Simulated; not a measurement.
# Lu4Mg3Ca, a composed functional: a self-consistent calculation at fixed positions

Program: an electronic-structure code (development build), plane waves with its own PAW datasets. The cell is a crystal's, with a point defect. It was generated, and needn't be a real material.

## Input

Lengths are in Å, energies in eV and positions fractional. Keys for the starting density, mixing and convergence are left out.

```yaml
crystal:
  lattice:
    - [3.682137, 4.030684, -3.743718]
    - [-3.503599, 3.893531, 3.785103]
    - [3.833522, 0.109961, 4.005065]
  atoms:
    - { symbol: Lu, position: [0.031941, 0.045796, 0.995711] }
    - { symbol: Lu, position: [0.458115, 0.479482, 0.988979] }
    - { symbol: Lu, position: [0.719477, 0.258931, 0.476457] }
    - { symbol: Lu, position: [0.22218, 0.760496, 0.500128] }
    - { symbol: Mg, position: [0.247257, 0.248756, 0.551725] }
    - { symbol: Ca, position: [0.727495, 0.732451, 0.525105] }
    - { symbol: Mg, position: [0.485139, 0.013897, 0.043163] }
    - { symbol: Mg, position: [0.025852, 0.54065, 0.010706] }
kpoints:
  mp_grid: { grid: [3, 3, 3], shift: [0.0, 0.5, 0.5] }
magnetization:
  spin_polarized: false
scf:
  occupations: { method: fermi_dirac, width: 0.0554 }
  lower_state_search: "off"
hamiltonian:
  pseudopotentials: { kind: paw }
  xc: { exchange: b88, correlation: pbe }
basis:
  ecutwfc: 420
```

## Result

- Free energy: -66666.5543 eV per cell, -8333.3193 eV per atom (its zero depends on the PAW datasets)
- Energy extrapolated to zero smearing: -66666.4994 eV per cell
- Valence electrons: 140
- k-points at the start of the run: 14
- Spin: not polarised

Electrons near each atom are the smooth valence density's integral over a sphere (radii in Å: Lu 1.40, Mg 1.40, Ca 1.40). The spheres may overlap, only waves up to 11 Å⁻¹ are summed, and the values aren't ionic charges.

| Atom | Electrons |
|---|---|
| Lu 1 | 22.78 |
| Lu 2 | 22.81 |
| Lu 3 | 22.77 |
| Lu 4 | 22.78 |
| Mg 5 | 8.99 |
| Ca 6 | 8.54 |
| Mg 7 | 8.95 |
| Mg 8 | 8.94 |

Long-wave Fourier components of the smooth valence density, as its integral over the cell times exp(-iG·r), in electrons:

| h k l | d, Å | Re | Im |
|---|---|---|---|
| 1 0 0 | 6.381 | -1.18 | -13.5 |
| 0 1 0 | 6.219 | -1.13 | -8.46 |
| 0 0 1 | 5.535 | 1.15 | 0.04 |
| 1 -1 0 | 5.197 | 0.42 | -7.74 |
| 0 1 1 | 4.262 | -1.37 | -8.92 |
| 1 0 1 | 4.190 | 6.32 | -8.94 |
| 1 0 -1 | 4.172 | -2.95 | -11.5 |
| 0 1 -1 | 4.018 | 0.96 | -3.79 |
| 1 1 0 | 3.959 | 44.5 | 4.41 |
| 1 -1 -1 | 3.879 | 48.0 | 0.41 |
| 1 -1 1 | 3.705 | 44.3 | 21.7 |
| 1 1 1 | 3.283 | -3.64 | -3.17 |
| 2 -1 0 | 3.206 | 0.61 | -7.75 |
| 2 0 0 | 3.191 | -0.30 | -13.6 |

This state isn't known to be the ground state.
